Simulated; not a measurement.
# NiF6Pt, r2SCAN +U: a self-consistent calculation at fixed positions

Program: an electronic-structure code (development build), plane waves with its own PAW datasets. The cell is strained, with displaced atoms. It was generated, and needn't be a real material.

## Input

Lengths are in Å, energies in eV and positions fractional. Keys for the starting density, mixing and convergence are left out.

```yaml
crystal:
  lattice:
    - [4.842274, -0.17296, 0.03624]
    - [-2.570925, 4.132938, 0.053905]
    - [-2.437546, 1.512225, 4.532566]
  atoms:
    - { symbol: Ni, position: [0.501943, 0.491894, 0.489821] }
    - { symbol: F, position: [0.221489, 0.120225, 0.722226] }
    - { symbol: F, position: [0.870459, 0.357459, 0.747652] }
    - { symbol: F, position: [0.596492, 0.751402, 0.743252] }
    - { symbol: F, position: [0.809031, 0.903522, 0.239539] }
    - { symbol: F, position: [0.099202, 0.617818, 0.253482] }
    - { symbol: F, position: [0.397877, 0.233742, 0.284817] }
    - { symbol: Pt, position: [0.994963, 0.989915, 0.013245] }
kpoints:
  mp_grid: { grid: [5, 5, 4], shift: [0.0, 0.0, 0.0] }
magnetization:
  spin_polarized: true
scf:
  occupations: { method: fermi_dirac }
hamiltonian:
  pseudopotentials: { kind: paw }
  xc: r2scan
  hubbard:
    projectors: all-electron-ortho-atomic
    sites: [{ species: Ni, l: d, u_eff: 4.02 }]
basis:
  ecutwfc: 500
```

## Result

- Free energy: -23233.8257 eV per cell, -2904.2282 eV per atom (its zero depends on the PAW datasets)
- Energy extrapolated to zero smearing: -23233.8257 eV per cell
- Valence electrons: 78
- k-points at the start of the run: 51
- Spin: collinear
- Total spin moment of the cell: about 2.0 μB

Electrons near each atom are the smooth valence density's integral over a sphere (radii in Å: Ni 1.38, F 0.96, Pt 1.40). The spheres may overlap, only waves up to 11 Å⁻¹ are summed, and the values aren't ionic charges. The spin moments are the program's own, from other spheres that don't overlap.

| Atom | Electrons | Spin moment, μB |
|---|---|---|
| Ni 1 | 18.30 | 1.68 |
| F 2 | 6.84 | 0.03 |
| F 3 | 6.84 | 0.02 |
| F 4 | 6.76 | 0.02 |
| F 5 | 7.18 | 0.02 |
| F 6 | 6.84 | 0.02 |
| F 7 | 6.83 | 0.03 |
| Pt 8 | 18.91 | 0.02 |

Eigenvalues of the Hubbard occupation matrices (spin up; spin down):

- Ni 1 3d: 0.98 0.99 1.00 1.00 1.00; 0.09 0.11 0.99 1.00 1.00

Long-wave Fourier components of the smooth valence density, as its integral over the cell times exp(-iG·r), in electrons:

| h k l | d, Å | Re | Im |
|---|---|---|---|
| 0 0 1 | 4.524 | -4.18 | -1.94 |
| 1 -1 -1 | 4.092 | 1.52 | 4.18 |
| 1 0 0 | 3.887 | 0.50 | 0.89 |
| 0 1 0 | 3.832 | -0.29 | -1.33 |
| 1 -1 0 | 3.618 | 30.7 | -1.95 |
| 0 1 1 | 3.525 | 29.9 | 2.89 |
| 1 0 -1 | 3.411 | 29.9 | 4.23 |
| 1 -1 -2 | 2.666 | 17.1 | -0.01 |
| 1 0 1 | 2.634 | 19.9 | 0.14 |
| 0 1 -1 | 2.553 | 17.3 | 3.17 |
| 1 -2 -1 | 2.428 | 7.07 | -1.88 |
| 2 -1 -1 | 2.416 | 4.10 | 0.29 |
| 0 1 2 | 2.291 | -3.21 | -4.00 |
| 1 -1 1 | 2.289 | -7.75 | 0.47 |

This state isn't known to be the ground state.
